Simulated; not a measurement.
# O5Li6Te, PBE: a self-consistent calculation at fixed positions

Program: an electronic-structure code (development build), plane waves with its own PAW datasets. The cell is a crystal's, with a point defect. It was generated, and needn't be a real material.

## Input

Lengths are in Å, energies in eV and positions fractional. Keys for the starting density, mixing and convergence are left out.

```yaml
crystal:
  lattice:
    - [3.950112, 2.262, 2.384081]
    - [-4.00415, 2.304957, 2.433953]
    - [0.010183, -4.494238, 2.3374]
  atoms:
    - { symbol: O, position: [0.926742, 0.230953, 0.310056] }
    - { symbol: O, position: [0.328407, 0.954269, 0.205049] }
    - { symbol: O, position: [0.217914, 0.309596, 0.924753] }
    - { symbol: O, position: [0.082051, 0.781633, 0.710575] }
    - { symbol: O, position: [0.675492, 0.086335, 0.785534] }
    - { symbol: Li, position: [0.581767, 0.293404, 0.116518] }
    - { symbol: Li, position: [0.090994, 0.581261, 0.319208] }
    - { symbol: Li, position: [0.309509, 0.085967, 0.576518] }
    - { symbol: Li, position: [0.41372, 0.70023, 0.927158] }
    - { symbol: Li, position: [0.929249, 0.400182, 0.719286] }
    - { symbol: Li, position: [0.706219, 0.921696, 0.412272] }
    - { symbol: Te, position: [0.033796, 0.972765, 0.985337] }
kpoints:
  mp_grid: { grid: [4, 4, 4], shift: [0.0, 0.0, 0.0] }
magnetization:
  spin_polarized: false
scf:
  occupations: { method: tetrahedron }
  lower_state_search: "off"
hamiltonian:
  pseudopotentials: { kind: paw }
  xc: pbe
total_charge: 1
basis:
  ecutwfc: 420
```

## Result

- Free energy: -11054.8408 eV per cell, -921.2367 eV per atom (its zero depends on the PAW datasets)
- Valence electrons: 63
- k-points at the start of the run: 36
- Spin: not polarised

Electrons near each atom are the smooth valence density's integral over a sphere (radii in Å: O 0.95, Li 1.40, Te 1.40). The spheres may overlap, only waves up to 11 Å⁻¹ are summed, and the values aren't ionic charges.

| Atom | Electrons |
|---|---|
| O 1 | 5.63 |
| O 2 | 5.89 |
| O 3 | 5.74 |
| O 4 | 6.00 |
| O 5 | 5.61 |
| Li 6 | 3.40 |
| Li 7 | 3.15 |
| Li 8 | 3.46 |
| Li 9 | 3.24 |
| Li 10 | 3.65 |
| Li 11 | 3.18 |
| Te 12 | 15.83 |

Long-wave Fourier components of the smooth valence density, as its integral over the cell times exp(-iG·r), in electrons:

| h k l | d, Å | Re | Im |
|---|---|---|---|
| 0 1 0 | 5.016 | 21.1 | -5.03 |
| 1 0 0 | 4.939 | 16.6 | -8.45 |
| 0 0 1 | 4.870 | 15.0 | 3.51 |
| 1 -1 0 | 3.977 | -1.37 | -1.66 |
| 0 1 -1 | 3.946 | 10.7 | -1.74 |
| 1 0 -1 | 3.910 | 5.18 | -9.34 |
| 1 1 0 | 3.191 | 8.02 | 0.63 |
| 0 1 1 | 3.169 | 4.17 | -1.62 |
| 1 0 1 | 3.148 | 3.27 | -4.45 |
| 1 1 -1 | 3.087 | 19.0 | 0.03 |
| 1 -1 -1 | 3.081 | 9.62 | -3.79 |
| 1 -1 1 | 3.079 | 12.6 | -0.09 |
| 0 2 0 | 2.508 | 2.34 | 4.84 |
| 2 0 0 | 2.470 | 4.02 | -4.62 |

This state isn't known to be the ground state.
